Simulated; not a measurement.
# K6B2Sb4, a composed functional: a self-consistent calculation at fixed positions

Program: an electronic-structure code (development build), plane waves with its own PAW datasets. The cell is a known structure type with other elements put in, at an estimated volume, with no exact symmetry. It was generated, and needn't be a real material.

## Input

Lengths are in Å, energies in eV and positions fractional. Keys for the starting density, mixing and convergence are left out.

```yaml
crystal:
  lattice:
    - [4.94551227, 4.65982172, -0.0293561]
    - [4.82841536, -4.53656421, -0.25775353]
    - [3.62786484, -0.17360607, -8.66546547]
  atoms:
    - { symbol: K, position: [0.163005, 0.247203, 0.523826] }
    - { symbol: K, position: [0.757023, 0.808894, 0.987891] }
    - { symbol: K, position: [0.831016, 0.747212, 0.474433] }
    - { symbol: K, position: [0.25811, 0.16903, 0.005523] }
    - { symbol: B, position: [0.724781, 0.245537, 0.769992] }
    - { symbol: B, position: [0.264377, 0.722554, 0.245624] }
    - { symbol: K, position: [0.358482, 0.622033, 0.773657] }
    - { symbol: K, position: [0.659545, 0.364326, 0.227418] }
    - { symbol: Sb, position: [0.623527, 0.158844, 0.641927] }
    - { symbol: Sb, position: [0.872741, 0.406774, 0.863497] }
    - { symbol: Sb, position: [0.381807, 0.833131, 0.346316] }
    - { symbol: Sb, position: [0.122668, 0.547672, 0.176094] }
kpoints:
  mp_grid: { grid: [3, 3, 2], shift: [0.0, 0.0, 0.0] }
magnetization:
  spin_polarized: false
scf:
  occupations: { method: gaussian, width: 0.0113 }
  lower_state_search: "off"
hamiltonian:
  pseudopotentials: { kind: paw }
  xc:
    exchange: { pbe: { weight: 1.0, kappa: 0.747, mu: 0.2303 } }
    correlation: pbe
basis:
  ecutwfc: 420
```

## Result

- Free energy: -35518.5080 eV per cell, -2959.8757 eV per atom (its zero depends on the PAW datasets)
- Energy extrapolated to zero smearing: -35518.5080 eV per cell
- Valence electrons: 120
- k-points at the start of the run: 10
- Spin: not polarised

Electrons near each atom are the smooth valence density's integral over a sphere (radii in Å: K 1.40, B 1.15, Sb 1.40). The spheres may overlap, only waves up to 11 Å⁻¹ are summed, and the values aren't ionic charges.

| Atom | Electrons |
|---|---|
| K 1 | 7.85 |
| K 2 | 7.87 |
| K 3 | 7.84 |
| K 4 | 7.87 |
| B 5 | 3.19 |
| B 6 | 3.48 |
| K 7 | 7.84 |
| K 8 | 7.87 |
| Sb 9 | 13.60 |
| Sb 10 | 13.38 |
| Sb 11 | 13.68 |
| Sb 12 | 13.50 |

Long-wave Fourier components of the smooth valence density, as its integral over the cell times exp(-iG·r), in electrons:

| h k l | d, Å | Re | Im |
|---|---|---|---|
| 0 0 1 | 8.547 | 1.68 | -2.38 |
| 1 0 0 | 6.535 | -2.37 | 1.22 |
| 0 1 0 | 6.256 | -14.3 | -3.11 |
| 0 1 1 | 6.081 | 6.59 | 0.85 |
| 1 0 1 | 6.028 | -8.80 | -0.14 |
| 1 1 1 | 4.855 | -7.22 | -0.51 |
| 1 0 -1 | 4.628 | 31.0 | 2.81 |
| 1 -1 0 | 4.593 | -28.0 | 2.94 |
| 1 1 0 | 4.449 | -9.08 | -1.49 |
| 0 1 -1 | 4.410 | -34.2 | -4.99 |
| 0 0 2 | 4.273 | -6.13 | 2.79 |
| 0 1 2 | 4.229 | 1.89 | -3.38 |
| 1 -1 -1 | 4.135 | 2.99 | -3.32 |
| 1 0 2 | 4.117 | 10.4 | 5.32 |

This state isn't known to be the ground state.
